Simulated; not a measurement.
# Ag2Ga2S4, PBE: a self-consistent calculation at fixed positions

Program: an electronic-structure code (development build), plane waves with its own PAW datasets. The cell is a known structure type with other elements put in, at an estimated volume. It was generated, and needn't be a real material.

## Input

Lengths are in Å, energies in eV and positions fractional. Keys for the starting density, mixing and convergence are left out.

```yaml
crystal:
  lattice:
    - [0.0, 5.708045, 0.0]
    - [5.708045, 0.0, 0.0]
    - [2.854023, 2.854023, -5.183546]
  atoms:
    - { symbol: Ag, position: [0.0, 0.0, 0.0] }
    - { symbol: Ag, position: [0.75, 0.25, 0.5] }
    - { symbol: Ga, position: [0.5, 0.5, 0.0] }
    - { symbol: Ga, position: [0.25, 0.75, 0.5] }
    - { symbol: S, position: [0.375, 0.4133, 0.75] }
    - { symbol: S, position: [0.5867, 0.125, 0.25] }
    - { symbol: S, position: [0.875, 0.8367, 0.75] }
    - { symbol: S, position: [0.1633, 0.625, 0.25] }
kpoints:
  mp_grid: { grid: [4, 4, 4], shift: [0.0, 0.0, 0.0] }
magnetization:
  spin_polarized: false
scf:
  occupations: { method: gaussian, width: 0.1212 }
  lower_state_search: "off"
hamiltonian:
  pseudopotentials: { kind: paw }
  xc: pbe
basis:
  ecutwfc: 420
```

## Result

- Free energy: -26359.4390 eV per cell, -3294.9299 eV per atom (its zero depends on the PAW datasets)
- Energy extrapolated to zero smearing: -26359.4390 eV per cell
- Valence electrons: 88
- k-points at the start of the run: 13
- Spin: not polarised

Electrons near each atom are the smooth valence density's integral over a sphere (radii in Å: Ag 1.40, Ga 1.40, S 1.32). The spheres may overlap, only waves up to 11 Å⁻¹ are summed, and the values aren't ionic charges.

| Atom | Electrons |
|---|---|
| Ag 1 | 18.06 |
| Ag 2 | 18.06 |
| Ga 3 | 12.35 |
| Ga 4 | 12.35 |
| S 5 | 5.45 |
| S 6 | 5.45 |
| S 7 | 5.45 |
| S 8 | 5.45 |

Long-wave Fourier components of the smooth valence density, as its integral over the cell times exp(-iG·r), in electrons:

| h k l | d, Å | Re | Im |
|---|---|---|---|
| 0 1 0 | 5.000 | 3.65 | -3.65 |
| 1 0 0 | 5.000 | 3.65 | 3.65 |
| 0 1 1 | 5.000 | 3.65 | 3.65 |
| 1 0 1 | 5.000 | 3.65 | -3.65 |
| 1 1 0 | 3.185 | 44.9 | 11.3 |
| 1 1 2 | 3.185 | 44.9 | -11.3 |
| 1 -1 1 | 3.185 | 44.9 | 11.3 |
| 1 -1 -1 | 3.185 | 44.9 | -11.3 |
| 0 1 -1 | 2.956 | 4.51 | 4.51 |
| 1 0 -1 | 2.956 | 4.51 | -4.51 |
| 0 1 2 | 2.956 | 4.51 | -4.51 |
| 1 0 2 | 2.956 | 4.51 | 4.51 |
| 0 2 1 | 2.854 | 32.9 | 0.00 |
| 2 0 1 | 2.854 | 32.9 | 0.00 |

This state isn't known to be the ground state.
